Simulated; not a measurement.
# Li5O5Sb, r2SCAN: a self-consistent calculation at fixed positions

Program: an electronic-structure code (development build), plane waves with its own PAW datasets. The cell is strained, with displaced atoms. It was generated, and needn't be a real material.

## Input

Lengths are in Å, energies in eV and positions fractional. Keys for the starting density, mixing and convergence are left out.

```yaml
crystal:
  lattice:
    - [-0.001523, 3.974269, -0.033529]
    - [4.992932, -1.988993, -0.09887]
    - [2.070314, 0.045355, -5.533199]
  atoms:
    - { symbol: Li, position: [0.316103, 0.620878, 0.847835] }
    - { symbol: Li, position: [0.678486, 0.383784, 0.155562] }
    - { symbol: O, position: [0.144431, 0.281023, 0.173074] }
    - { symbol: O, position: [0.843774, 0.717751, 0.829088] }
    - { symbol: Sb, position: [0.019009, 0.005725, 0.007971] }
    - { symbol: O, position: [0.161862, 0.331051, 0.689417] }
    - { symbol: O, position: [0.845513, 0.685762, 0.309077] }
    - { symbol: Li, position: [0.988688, 0.011077, 0.50124] }
    - { symbol: Li, position: [0.288231, 0.579462, 0.345307] }
    - { symbol: Li, position: [0.709618, 0.423824, 0.659001] }
    - { symbol: O, position: [0.478994, 0.990587, 0.000314] }
kpoints:
  mp_grid: { grid: [5, 4, 4], shift: [0.5, 0.5, 0.5] }
magnetization:
  spin_polarized: false
scf:
  occupations: { method: fermi_dirac }
  lower_state_search: "off"
hamiltonian:
  pseudopotentials: { kind: paw }
  xc: r2scan
basis:
  ecutwfc: 500
```

## Result

- Free energy: -10376.6525 eV per cell, -943.3320 eV per atom (its zero depends on the PAW datasets)
- Energy extrapolated to zero smearing: -10376.6525 eV per cell
- Valence electrons: 60
- k-points at the start of the run: 40
- Spin: not polarised

Electrons near each atom are the smooth valence density's integral over a sphere (radii in Å: Li 1.40, O 0.95, Sb 1.40). The spheres may overlap, only waves up to 11 Å⁻¹ are summed, and the values aren't ionic charges.

| Atom | Electrons |
|---|---|
| Li 1 | 3.55 |
| Li 2 | 3.46 |
| O 3 | 5.80 |
| O 4 | 5.75 |
| Sb 5 | 14.11 |
| O 6 | 5.78 |
| O 7 | 5.82 |
| Li 8 | 3.35 |
| Li 9 | 3.46 |
| Li 10 | 3.44 |
| O 11 | 5.86 |

Long-wave Fourier components of the smooth valence density, as its integral over the cell times exp(-iG·r), in electrons:

| h k l | d, Å | Re | Im |
|---|---|---|---|
| 0 0 1 | 5.483 | 16.7 | -0.60 |
| 0 1 0 | 4.635 | 4.47 | 0.14 |
| 0 1 1 | 4.449 | 14.2 | -0.94 |
| 1 -1 0 | 3.661 | 16.9 | -0.59 |
| 1 0 0 | 3.643 | 15.8 | -1.66 |
| 1 0 1 | 3.290 | 3.01 | -2.52 |
| 1 -1 -1 | 3.248 | 4.85 | -0.92 |
| 0 1 -1 | 3.028 | 13.3 | 0.95 |
| 1 -1 1 | 2.875 | 1.71 | -1.83 |
| 0 1 2 | 2.874 | 3.88 | -0.82 |
| 1 0 -1 | 2.831 | 1.93 | -0.71 |
| 0 0 2 | 2.742 | 0.20 | -0.79 |
| 1 1 1 | 2.524 | 0.66 | -2.80 |
| 1 -2 -1 | 2.517 | -0.42 | -0.36 |

This state isn't known to be the ground state.
